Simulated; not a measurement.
# H2Te4, r2SCAN: a self-consistent calculation at fixed positions

Program: an electronic-structure code (development build), plane waves with its own PAW datasets. The cell is a known structure type with other elements put in, then strained and with its atoms displaced. It was generated, and needn't be a real material.

## Input

Lengths are in Å, energies in eV and positions fractional. Keys for the starting density, mixing and convergence are left out.

```yaml
crystal:
  lattice:
    - [3.64233, 3.197127, -0.00052]
    - [3.621604, -3.17339, 0.001147]
    - [-0.000879, 0.002678, -10.177777]
  atoms:
    - { symbol: H, position: [0.967992, 0.018483, 0.485562] }
    - { symbol: H, position: [0.520668, 0.485764, 0.00044] }
    - { symbol: Te, position: [0.193192, 0.831841, 0.889179] }
    - { symbol: Te, position: [0.250099, 0.717326, 0.373694] }
    - { symbol: Te, position: [0.823515, 0.18967, 0.124353] }
    - { symbol: Te, position: [0.687569, 0.258532, 0.645065] }
kpoints:
  mp_grid: { grid: [4, 4, 2], shift: [0.5, 0.0, 0.0] }
magnetization:
  spin_polarized: false
scf:
  occupations: { method: fermi_dirac, width: 0.0122 }
  lower_state_search: "off"
hamiltonian:
  pseudopotentials: { kind: paw }
  xc: r2scan
basis:
  ecutwfc: 500
```

## Result

- Free energy: -28004.8941 eV per cell, -4667.4823 eV per atom (its zero depends on the PAW datasets)
- Energy extrapolated to zero smearing: -28004.8920 eV per cell
- Valence electrons: 66
- k-points at the start of the run: 16
- Spin: not polarised

Electrons near each atom are the smooth valence density's integral over a sphere (radii in Å: H 0.66, Te 1.40). The spheres may overlap, only waves up to 11 Å⁻¹ are summed, and the values aren't ionic charges.

| Atom | Electrons |
|---|---|
| H 1 | 0.48 |
| H 2 | 0.47 |
| Te 3 | 13.75 |
| Te 4 | 13.80 |
| Te 5 | 13.76 |
| Te 6 | 13.77 |

Long-wave Fourier components of the smooth valence density, as its integral over the cell times exp(-iG·r), in electrons:

| h k l | d, Å | Re | Im |
|---|---|---|---|
| 0 0 1 | 10.178 | 2.43 | 0.14 |
| 0 0 2 | 5.089 | 0.67 | 0.34 |
| 1 0 0 | 4.805 | 5.17 | -1.21 |
| 0 1 0 | 4.774 | 7.57 | -1.13 |
| 1 0 1 | 4.346 | 5.67 | -4.18 |
| 1 0 -1 | 4.345 | 10.8 | 5.33 |
| 0 1 -1 | 4.323 | 4.82 | -2.60 |
| 0 1 1 | 4.321 | 11.5 | 1.02 |
| 1 1 0 | 3.632 | 43.1 | 3.21 |
| 1 0 2 | 3.494 | 40.5 | -0.74 |
| 1 0 -2 | 3.493 | -37.2 | -6.61 |
| 0 1 -2 | 3.483 | 40.1 | 4.10 |
| 0 1 2 | 3.481 | -37.9 | 3.55 |
| 1 1 -1 | 3.421 | 2.80 | -5.23 |

This state isn't known to be the ground state.
